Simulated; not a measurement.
# Au3B3In3, a composed functional: a self-consistent calculation at fixed positions

Program: an electronic-structure code (development build), plane waves with its own PAW datasets. The cell is a known structure type with other elements put in, then strained and with its atoms displaced. It was generated, and needn't be a real material.

## Input

Lengths are in Å, energies in eV and positions fractional. Keys for the starting density, mixing and convergence are left out.

```yaml
crystal:
  lattice:
    - [6.735284, -0.00571, -0.008939]
    - [-3.372587, 5.831781, 0.012107]
    - [-0.00487, 0.004805, 3.663085]
  atoms:
    - { symbol: Au, position: [0.313489, 0.647664, 0.972812] }
    - { symbol: Au, position: [0.672068, 0.348483, 0.988016] }
    - { symbol: Au, position: [0.99536, 0.028896, 0.491816] }
    - { symbol: B, position: [0.597844, 0.995402, 0.484848] }
    - { symbol: B, position: [0.411349, 0.432984, 0.49592] }
    - { symbol: B, position: [0.965808, 0.5811, 0.499724] }
    - { symbol: In, position: [0.240358, 0.035065, 0.965819] }
    - { symbol: In, position: [0.729737, 0.73944, 0.968627] }
    - { symbol: In, position: [0.999815, 0.246614, 0.975103] }
kpoints:
  mp_grid: { grid: [3, 3, 5], shift: [0.0, 0.0, 0.0] }
magnetization:
  spin_polarized: false
scf:
  occupations: { method: tetrahedron }
  lower_state_search: "off"
hamiltonian:
  pseudopotentials: { kind: paw }
  xc: { exchange: b88, correlation: pbe }
basis:
  ecutwfc: 420
```

## Result

- Free energy: -56878.6315 eV per cell, -6319.8479 eV per atom (its zero depends on the PAW datasets)
- Valence electrons: 105
- k-points at the start of the run: 23
- Spin: not polarised

Electrons near each atom are the smooth valence density's integral over a sphere (radii in Å: Au 1.40, B 1.15, In 1.40). The spheres may overlap, only waves up to 11 Å⁻¹ are summed, and the values aren't ionic charges.

| Atom | Electrons |
|---|---|
| Au 1 | 17.97 |
| Au 2 | 18.02 |
| Au 3 | 18.66 |
| B 4 | 2.17 |
| B 5 | 2.23 |
| B 6 | 2.18 |
| In 7 | 11.88 |
| In 8 | 11.85 |
| In 9 | 12.23 |

Long-wave Fourier components of the smooth valence density, as its integral over the cell times exp(-iG·r), in electrons:

| h k l | d, Å | Re | Im |
|---|---|---|---|
| 1 -1 0 | 5.836 | 13.2 | 4.19 |
| 0 1 0 | 5.829 | 5.01 | -5.38 |
| 1 0 0 | 5.828 | 10.8 | 0.39 |
| 0 0 1 | 3.663 | 34.1 | 7.38 |
| 1 -2 0 | 3.368 | 30.8 | -6.93 |
| 2 -1 0 | 3.368 | 27.3 | 15.1 |
| 1 1 0 | 3.363 | 26.7 | -16.0 |
| 1 -1 -1 | 3.108 | -12.0 | -2.29 |
| 0 1 1 | 3.105 | -18.8 | -0.89 |
| 1 0 -1 | 3.103 | -15.4 | -0.44 |
| 1 0 1 | 3.100 | -12.8 | -1.58 |
| 0 1 -1 | 3.098 | -16.8 | 0.91 |
| 1 -1 1 | 3.098 | -12.9 | -2.17 |
| 2 -2 0 | 2.918 | -6.69 | 1.46 |

This state isn't known to be the ground state.
